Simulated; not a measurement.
# Ni2F4, PBE: a self-consistent calculation at fixed positions

Program: an electronic-structure code (development build), plane waves with its own PAW datasets. The cell matches entry 9009077 of the Crystallography Open Database, at 0.984 times its volume per atom.

## Input

Lengths are in Å, energies in eV and positions fractional. Keys for the starting density, mixing and convergence are left out.

```yaml
crystal:
  lattice:
    - [4.62562847, 0.0, 0.0]
    - [0.0, 4.62562847, 0.0]
    - [0.0, 0.0, 3.06704252]
  atoms:
    - { symbol: Ni, position: [0.0, 0.0, 0.0] }
    - { symbol: Ni, position: [0.5, 0.5, 0.5] }
    - { symbol: F, position: [0.302, 0.302, 0.0] }
    - { symbol: F, position: [0.198, 0.802, 0.5] }
    - { symbol: F, position: [0.698, 0.698, 0.0] }
    - { symbol: F, position: [0.802, 0.198, 0.5] }
kpoints:
  mp_grid: { grid: [4, 4, 6], shift: [0.5, 0.5, 0.0] }
magnetization:
  spin_polarized: false
scf:
  occupations: { method: cold, width: 0.0113 }
  lower_state_search: "off"
hamiltonian:
  pseudopotentials: { kind: paw }
  xc: pbe
basis:
  ecutwfc: 420
```

## Result

- Free energy: -14910.4847 eV per cell, -2485.0808 eV per atom (its zero depends on the PAW datasets)
- Energy extrapolated to zero smearing: -14910.4847 eV per cell
- Valence electrons: 64
- k-points at the start of the run: 12
- Spin: not polarised

Electrons near each atom are the smooth valence density's integral over a sphere (radii in Å: Ni 1.38, F 0.96). The spheres may overlap, only waves up to 11 Å⁻¹ are summed, and the values aren't ionic charges.

| Atom | Electrons |
|---|---|
| Ni 1 | 17.77 |
| Ni 2 | 17.77 |
| F 3 | 6.70 |
| F 4 | 6.70 |
| F 5 | 6.70 |
| F 6 | 6.70 |

Long-wave Fourier components of the smooth valence density, as its integral over the cell times exp(-iG·r), in electrons:

| h k l | d, Å | Re | Im |
|---|---|---|---|
| 1 1 0 | 3.271 | 30.2 | 0.00 |
| 1 -1 0 | 3.271 | 30.2 | 0.00 |
| 0 1 1 | 2.556 | 18.5 | 0.00 |
| 0 1 -1 | 2.556 | 18.5 | 0.00 |
| 1 0 1 | 2.556 | 18.5 | 0.00 |
| 1 0 -1 | 2.556 | 18.5 | 0.00 |
| 0 2 0 | 2.313 | 8.97 | 0.00 |
| 2 0 0 | 2.313 | 8.97 | 0.00 |
| 1 1 1 | 2.237 | -15.9 | 0.00 |
| 1 1 -1 | 2.237 | -15.9 | 0.00 |
| 1 -1 1 | 2.237 | 15.9 | 0.00 |
| 1 -1 -1 | 2.237 | 15.9 | 0.00 |
| 1 2 0 | 2.069 | 9.49 | 0.00 |
| 1 -2 0 | 2.069 | -9.49 | 0.00 |

This state isn't known to be the ground state.
